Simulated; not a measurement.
# Si4Pt4, PBE: a self-consistent calculation at fixed positions

Program: an electronic-structure code (development build), plane waves with its own PAW datasets. The cell is strained, with displaced atoms. It was generated, and needn't be a real material.

## Input

Lengths are in Å, energies in eV and positions fractional. Keys for the starting density, mixing and convergence are left out.

```yaml
crystal:
  lattice:
    - [6.100695, 0.184001, 0.018577]
    - [0.173457, 5.813936, -0.106154]
    - [0.011263, -0.068276, 3.620774]
  atoms:
    - { symbol: Si, position: [0.558072, 0.181133, 0.205252] }
    - { symbol: Si, position: [0.369032, 0.827857, 0.775399] }
    - { symbol: Si, position: [0.080645, 0.301588, 0.746183] }
    - { symbol: Si, position: [0.915996, 0.668307, 0.2669] }
    - { symbol: Pt, position: [0.180089, 0.988978, 0.22142] }
    - { symbol: Pt, position: [0.819706, 0.983604, 0.746406] }
    - { symbol: Pt, position: [0.675134, 0.515348, 0.709002] }
    - { symbol: Pt, position: [0.277776, 0.487842, 0.282493] }
kpoints:
  mp_grid: { grid: [3, 3, 5], shift: [0.0, 0.0, 0.0] }
magnetization:
  spin_polarized: false
scf:
  occupations: { method: gaussian, width: 0.023 }
  lower_state_search: "off"
hamiltonian:
  pseudopotentials: { kind: paw }
  xc: pbe
basis:
  ecutwfc: 420
```

## Result

- Free energy: -52639.1829 eV per cell, -6579.8979 eV per atom (its zero depends on the PAW datasets)
- Energy extrapolated to zero smearing: -52639.1823 eV per cell
- Valence electrons: 88
- k-points at the start of the run: 23
- Spin: not polarised

Electrons near each atom are the smooth valence density's integral over a sphere (radii in Å: Si 1.40, Pt 1.40). The spheres may overlap, only waves up to 11 Å⁻¹ are summed, and the values aren't ionic charges.

| Atom | Electrons |
|---|---|
| Si 1 | 3.38 |
| Si 2 | 3.81 |
| Si 3 | 3.57 |
| Si 4 | 3.66 |
| Pt 5 | 17.41 |
| Pt 6 | 17.08 |
| Pt 7 | 17.05 |
| Pt 8 | 17.27 |

Long-wave Fourier components of the smooth valence density, as the integral over the cell of the density times exp(-iG·r), in electrons:

| h k l | d, Å | Re | Im |
|---|---|---|---|
| 1 0 0 | 6.092 | 3.87 | -2.46 |
| 0 1 0 | 5.803 | 0.21 | 2.72 |
| 1 1 0 | 4.334 | 15.0 | 1.63 |
| 1 -1 0 | 4.081 | 19.5 | -0.20 |
| 0 0 1 | 3.619 | -3.31 | 0.07 |
| 0 1 -1 | 3.124 | 9.42 | -0.77 |
| 1 0 1 | 3.122 | -36.4 | -5.11 |
| 1 0 -1 | 3.101 | 40.0 | 0.19 |
| 2 0 0 | 3.046 | -29.2 | -4.75 |
| 0 1 1 | 3.020 | 4.91 | 0.36 |
| 0 2 0 | 2.901 | 39.0 | 3.06 |
| 1 1 -1 | 2.809 | -3.40 | -2.95 |
| 2 1 0 | 2.767 | 0.83 | 3.13 |
| 1 -1 1 | 2.751 | -3.94 | 2.53 |

This state isn't known to be the ground state.
